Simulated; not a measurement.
# N8, PBE: a self-consistent calculation at fixed positions

Program: an electronic-structure code (development build), plane waves with its own PAW datasets. The cell is strained, with displaced atoms. It was generated, and needn't be a real material.

## Input

Lengths are in Å, energies in eV and positions fractional. Keys for the starting density, mixing and convergence are left out.

```yaml
crystal:
  lattice:
    - [5.73786922, 0.10764016, 0.01681322]
    - [0.10764016, 5.77392336, 0.07658915]
    - [0.01681322, 0.07658915, 5.76297959]
  atoms:
    - { symbol: "N", position: [0.04886448, 0.04916335, 0.05352346] }
    - { symbol: "N", position: [0.4461844, 0.94476594, 0.54919597] }
    - { symbol: "N", position: [0.55628871, 0.45461534, 0.94882845] }
    - { symbol: "N", position: [0.94651257, 0.55181151, 0.45394918] }
    - { symbol: "N", position: [0.94545089, 0.94708036, 0.95100396] }
    - { symbol: "N", position: [0.55792223, 0.06293039, 0.44190917] }
    - { symbol: "N", position: [0.44780401, 0.55248562, 0.05762401] }
    - { symbol: "N", position: [0.05319146, 0.44952458, 0.55710985] }
kpoints:
  mp_grid: { grid: [3, 3, 3], shift: [0.0, 0.5, 0.5] }
magnetization:
  spin_polarized: false
scf:
  occupations: { method: fermi_dirac }
  lower_state_search: "off"
hamiltonian:
  pseudopotentials: { kind: paw }
  xc: pbe
basis:
  ecutwfc: 420
```

## Result

- Free energy: -3071.0163 eV per cell, -383.8770 eV per atom (its zero depends on the PAW datasets)
- Energy extrapolated to zero smearing: -3071.0163 eV per cell
- Valence electrons: 40
- k-points at the start of the run: 14
- Spin: not polarised

Electrons near each atom are the smooth valence density's integral over a sphere (radii in Å: N 1.02). The spheres may overlap, only waves up to 11 Å⁻¹ are summed, and the values aren't ionic charges.

| Atom | Electrons |
|---|---|
| N 1 | 5.73 |
| N 2 | 5.43 |
| N 3 | 5.75 |
| N 4 | 5.86 |
| N 5 | 5.73 |
| N 6 | 5.43 |
| N 7 | 5.75 |
| N 8 | 5.86 |

Long-wave Fourier components of the smooth valence density, as its integral over the cell times exp(-iG·r), in electrons:

| h k l | d, Å | Re | Im |
|---|---|---|---|
| 0 1 0 | 5.769 | -0.22 | 0.12 |
| 0 0 1 | 5.761 | 0.00 | -0.23 |
| 1 0 0 | 5.735 | 0.12 | 0.37 |
| 1 1 0 | 4.145 | 0.39 | 0.15 |
| 0 1 1 | 4.132 | 0.09 | -0.09 |
| 1 0 1 | 4.075 | 0.03 | 0.61 |
| 1 0 -1 | 4.054 | -0.05 | -0.32 |
| 0 1 -1 | 4.024 | 0.33 | 0.71 |
| 1 -1 0 | 3.994 | 0.09 | -0.01 |
| 1 1 1 | 3.402 | 23.9 | -0.63 |
| 1 1 -1 | 3.329 | 23.1 | 0.20 |
| 1 -1 -1 | 3.305 | 23.5 | 0.40 |
| 1 -1 1 | 3.260 | 23.3 | 0.02 |
| 0 2 0 | 2.885 | 19.6 | -0.37 |

This state isn't known to be the ground state.
